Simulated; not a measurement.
# C4K2Au2, PBE0: a self-consistent calculation at fixed positions

Program: an electronic-structure code (development build), plane waves with its own PAW datasets. The cell is a known structure type with other elements put in, at an estimated volume. It was generated, and needn't be a real material.

## Input

Lengths are in Å, energies in eV and positions fractional. Keys for the starting density, mixing and convergence are left out.

```yaml
crystal:
  lattice:
    - [4.971329, 0.0, 0.0]
    - [0.0, 4.971329, 0.0]
    - [0.0, 0.0, 7.70314]
  atoms:
    - { symbol: C, position: [0.1223, 0.5, 0.5] }
    - { symbol: C, position: [0.5, 0.1223, 0.0] }
    - { symbol: C, position: [0.8777, 0.5, 0.5] }
    - { symbol: C, position: [0.5, 0.8777, 0.0] }
    - { symbol: K, position: [0.0, 0.0, 0.25] }
    - { symbol: K, position: [0.0, 0.0, 0.75] }
    - { symbol: Au, position: [0.5, 0.5, 0.0] }
    - { symbol: Au, position: [0.5, 0.5, 0.5] }
kpoints:
  mp_grid: { grid: [2, 2, 2], shift: [0, 0, 0] }
magnetization:
  spin_polarized: false
scf:
  occupations: { method: fermi_dirac }
hamiltonian:
  pseudopotentials: { kind: paw }
  xc: pbe0
basis:
  ecutwfc: 420
```

## Result

The hybrid ran on the mesh above. Its free energy and density were then corrected to a 4×4×3 mesh, by adding the change that a PBE run showed between the two meshes.

- Free energy: -30378.4938 eV per cell, -3797.3117 eV per atom (its zero depends on the PAW datasets)
- Valence electrons: 72
- k-points at the start of the run: 6
- Spin: not polarised

Electrons near each atom are the smooth valence density's integral over a sphere (radii in Å: C 1.06, K 1.40, Au 1.40). The spheres may overlap, only waves up to 11 Å⁻¹ are summed, and the values aren't ionic charges.

| Atom | Electrons |
|---|---|
| C 1 | 4.56 |
| C 2 | 4.56 |
| C 3 | 4.56 |
| C 4 | 4.56 |
| K 5 | 7.80 |
| K 6 | 7.80 |
| Au 7 | 18.40 |
| Au 8 | 18.40 |

Long-wave Fourier components of the smooth valence density, as the integral over the cell of the density times exp(-iG·r), in electrons:

| h k l | d, Å | Re | Im |
|---|---|---|---|
| 0 1 0 | 4.971 | -19.6 | 0.00 |
| 1 0 0 | 4.971 | -19.6 | 0.00 |
| 0 1 1 | 4.177 | 10.7 | 0.00 |
| 0 1 -1 | 4.177 | 10.7 | 0.00 |
| 1 0 1 | 4.177 | -10.7 | 0.00 |
| 1 0 -1 | 4.177 | -10.7 | 0.00 |
| 0 0 2 | 3.852 | 27.5 | 0.00 |
| 1 1 0 | 3.515 | 30.0 | 0.00 |
| 1 -1 0 | 3.515 | 30.0 | 0.00 |
| 0 1 2 | 3.045 | -35.2 | 0.00 |
| 0 1 -2 | 3.045 | -35.2 | 0.00 |
| 1 0 2 | 3.045 | -35.2 | 0.00 |
| 1 0 -2 | 3.045 | -35.2 | 0.00 |
| 1 1 2 | 2.596 | 5.83 | 0.00 |

This state isn't known to be the ground state.
